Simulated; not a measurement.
# Pr2Ag4, r2SCAN: a self-consistent calculation at fixed positions

Program: an electronic-structure code (development build), plane waves with its own PAW datasets. The cell matches entry 1509705 of the Crystallography Open Database, at 1.013 times its volume per atom.

## Input

Lengths are in Å, energies in eV and positions fractional. Keys for the starting density, mixing and convergence are left out.

```yaml
crystal:
  lattice:
    - [2.39904302, 4.15526103, 0.0]
    - [7.19712905, -4.15526103, 0.0]
    - [0.0, 0.0, 6.89731145]
  atoms:
    - { symbol: Pr, position: [0.0, 0.0, 0.0] }
    - { symbol: Pr, position: [0.5, 0.5, 0.0] }
    - { symbol: Ag, position: [0.0, 0.3333, 0.5] }
    - { symbol: Ag, position: [0.5, 0.8333, 0.5] }
    - { symbol: Ag, position: [0.49995, 0.16665, 0.5] }
    - { symbol: Ag, position: [0.99995, 0.66665, 0.5] }
kpoints:
  mp_grid: { grid: [4, 2, 3], shift: [0.0, 0.5, 0.5] }
magnetization:
  spin_polarized: true
scf:
  occupations: { method: fermi_dirac }
hamiltonian:
  pseudopotentials: { kind: paw }
  xc: r2scan
basis:
  ecutwfc: 500
```

## Result

- Free energy: -44309.0869 eV per cell, -7384.8478 eV per atom (its zero depends on the PAW datasets)
- Energy extrapolated to zero smearing: -44308.9343 eV per cell
- Valence electrons: 102
- k-points at the start of the run: 12 (the crystal's symmetry wasn't imposed)
- Spin: collinear
- Total spin moment of the cell: about 6.4 μB

Electrons near each atom are the smooth valence density's integral over a sphere (radii in Å: Pr 1.40, Ag 1.40). The spheres may overlap, only waves up to 11 Å⁻¹ are summed, and the values aren't ionic charges. The spin moments are the program's own, from other spheres that don't overlap.

| Atom | Electrons | Spin moment, μB |
|---|---|---|
| Pr 1 | 10.33 | 2.98 |
| Pr 2 | 10.33 | 2.98 |
| Ag 3 | 17.94 | -0.01 |
| Ag 4 | 17.94 | -0.01 |
| Ag 5 | 17.94 | -0.01 |
| Ag 6 | 17.94 | -0.01 |

Long-wave Fourier components of the smooth valence density, as its integral over the cell times exp(-iG·r), in electrons:

| h k l | d, Å | Re | Im |
|---|---|---|---|
| 0 0 1 | 6.897 | -48.9 | 0.00 |
| 1 1 0 | 4.155 | -14.6 | -0.01 |
| 0 2 0 | 4.155 | -14.6 | -0.01 |
| 1 -1 0 | 4.155 | -14.6 | 0.00 |
| 1 1 1 | 3.559 | 42.0 | 0.01 |
| 1 1 -1 | 3.559 | 42.0 | 0.01 |
| 0 2 1 | 3.559 | 42.0 | 0.01 |
| 0 2 -1 | 3.559 | 42.0 | 0.01 |
| 1 -1 1 | 3.559 | 42.0 | 0.00 |
| 1 -1 -1 | 3.559 | 42.0 | 0.00 |
| 0 0 2 | 3.449 | 68.9 | 0.00 |
| 1 1 2 | 2.654 | -13.0 | -0.01 |
| 1 1 -2 | 2.654 | -13.0 | -0.01 |
| 0 2 2 | 2.654 | -13.0 | -0.01 |

This state isn't known to be the ground state. An open f shell has many self-consistent states, and a run often ends in a higher one.
